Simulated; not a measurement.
# Tl, r2SCAN: a self-consistent calculation at fixed positions

Program: an electronic-structure code (development build), plane waves with its own PAW datasets. The system is an isolated atom, molecule or cluster in a periodic box.

## Input

Lengths are in Å, energies in eV and positions fractional. Keys for the starting density, mixing and convergence are left out.

```yaml
crystal:
  lattice:
    - [8.544033, 0.0, 0.0]
    - [0.0, 8.677859, 0.0]
    - [0.0, 0.0, 8.005385]
  atoms:
    - { symbol: Tl, position: [0.5, 0.5, 0.5], spin: 1.0 }
kpoints:
  mp_grid: { grid: [1, 1, 1], shift: [0.0, 0.0, 0.0] }
magnetization:
  spin_polarized: true
scf:
  occupations: { method: gaussian, width: 0.0611 }
hamiltonian:
  pseudopotentials: { kind: paw }
  xc: r2scan
basis:
  ecutwfc: 500
```

## Result

- Free energy: -11456.4755 eV per cell, -11456.4755 eV per atom (its zero depends on the PAW datasets)
- Energy extrapolated to zero smearing: -11456.4755 eV per cell
- Valence electrons: 13
- k-points at the start of the run: 1 (the crystal's symmetry wasn't imposed)
- Spin: collinear
- Total spin moment of the cell: about 1.0 μB

Electrons near each atom are the smooth valence density's integral over a sphere (radii in Å: Tl 1.40). The spheres may overlap, only waves up to 11 Å⁻¹ are summed, and the values aren't ionic charges. The spin moments are the program's own, from other spheres that don't overlap.

| Atom | Electrons | Spin moment, μB |
|---|---|---|
| Tl 1 | 11.15 | 0.97 |

Long-wave Fourier components of the smooth valence density, as its integral over the cell times exp(-iG·r), in electrons:

| h k l | d, Å | Re | Im |
|---|---|---|---|
| 0 1 0 | 8.678 | -11.8 | 0.00 |
| 1 0 0 | 8.544 | -11.8 | 0.00 |
| 0 0 1 | 8.005 | -11.8 | 0.00 |
| 1 1 0 | 6.088 | 10.5 | 0.00 |
| 1 -1 0 | 6.088 | 11.1 | 0.00 |
| 0 1 1 | 5.884 | 10.8 | 0.00 |
| 0 1 -1 | 5.884 | 10.8 | 0.00 |
| 1 0 1 | 5.842 | 10.8 | 0.00 |
| 1 0 -1 | 5.842 | 10.8 | 0.00 |
| 1 1 1 | 4.846 | -9.70 | 0.00 |
| 1 1 -1 | 4.846 | -9.69 | 0.00 |
| 1 -1 1 | 4.846 | -10.1 | 0.00 |
| 1 -1 -1 | 4.846 | -10.1 | 0.00 |
| 0 2 0 | 4.339 | 9.15 | 0.00 |

This state isn't known to be the ground state.
